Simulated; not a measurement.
# Mg2Cr4O8, r2SCAN: a self-consistent calculation at fixed positions

Program: an electronic-structure code (development build), plane waves with its own PAW datasets. The cell matches entry 9007310 of the Crystallography Open Database, at 1.038 times its volume per atom.

## Input

Lengths are in Å, energies in eV and positions fractional. Keys for the starting density, mixing and convergence are left out.

```yaml
crystal:
  lattice:
    - [0.0, 4.218883, 4.218883]
    - [4.218883, 0.0, 4.218883]
    - [4.218883, 4.218883, 0.0]
  atoms:
    - { symbol: Mg, position: [0.125, 0.125, 0.125] }
    - { symbol: Mg, position: [0.875, 0.875, 0.875] }
    - { symbol: Cr, position: [0.5, 0.5, 0.5] }
    - { symbol: Cr, position: [0.0, 0.5, 0.5] }
    - { symbol: Cr, position: [0.5, 0.5, 0.0] }
    - { symbol: Cr, position: [0.5, 0.0, 0.5] }
    - { symbol: O, position: [0.26116, 0.26116, 0.26116] }
    - { symbol: O, position: [0.28348, 0.73884, 0.73884] }
    - { symbol: O, position: [0.26116, 0.26116, 0.71652] }
    - { symbol: O, position: [0.73884, 0.28348, 0.73884] }
    - { symbol: O, position: [0.71652, 0.26116, 0.26116] }
    - { symbol: O, position: [0.73884, 0.73884, 0.73884] }
    - { symbol: O, position: [0.26116, 0.71652, 0.26116] }
    - { symbol: O, position: [0.73884, 0.73884, 0.28348] }
kpoints:
  mp_grid: { grid: [4, 4, 4], shift: [0.0, 0.0, 0.0] }
magnetization:
  spin_polarized: false
scf:
  occupations: { method: cold, width: 0.0131 }
  lower_state_search: "off"
hamiltonian:
  pseudopotentials: { kind: paw }
  xc: r2scan
basis:
  ecutwfc: 500
```

## Result

- Free energy: -21938.8199 eV per cell, -1567.0586 eV per atom (its zero depends on the PAW datasets)
- Energy extrapolated to zero smearing: -21938.8200 eV per cell
- Valence electrons: 124
- k-points at the start of the run: 8
- Spin: not polarised

Electrons near each atom are the smooth valence density's integral over a sphere (radii in Å: Mg 1.40, Cr 1.40, O 0.95). The spheres may overlap, only waves up to 11 Å⁻¹ are summed, and the values aren't ionic charges.

| Atom | Electrons |
|---|---|
| Mg 1 | 9.65 |
| Mg 2 | 9.65 |
| Cr 3 | 13.90 |
| Cr 4 | 13.90 |
| Cr 5 | 13.90 |
| Cr 6 | 13.90 |
| O 7 | 5.76 |
| O 8 | 5.76 |
| O 9 | 5.76 |
| O 10 | 5.76 |
| O 11 | 5.76 |
| O 12 | 5.76 |
| O 13 | 5.76 |
| O 14 | 5.76 |

Long-wave Fourier components of the smooth valence density, as its integral over the cell times exp(-iG·r), in electrons:

| h k l | d, Å | Re | Im |
|---|---|---|---|
| 0 0 1 | 4.872 | -16.0 | 0.00 |
| 0 1 0 | 4.872 | -16.0 | 0.00 |
| 1 0 0 | 4.872 | -16.0 | 0.00 |
| 1 1 1 | 4.872 | 16.0 | 0.00 |
| 0 1 -1 | 2.983 | 14.8 | 0.00 |
| 1 0 -1 | 2.983 | 14.8 | 0.00 |
| 1 1 2 | 2.983 | -14.8 | 0.00 |
| 1 -1 0 | 2.983 | 14.8 | 0.00 |
| 1 2 1 | 2.983 | -14.8 | 0.00 |
| 2 1 1 | 2.983 | -14.8 | 0.00 |
| 0 1 2 | 2.544 | -24.7 | 0.00 |
| 0 2 1 | 2.544 | -24.7 | 0.00 |
| 1 0 2 | 2.544 | -24.7 | 0.00 |
| 1 1 -1 | 2.544 | 24.7 | 0.00 |

This state isn't known to be the ground state.
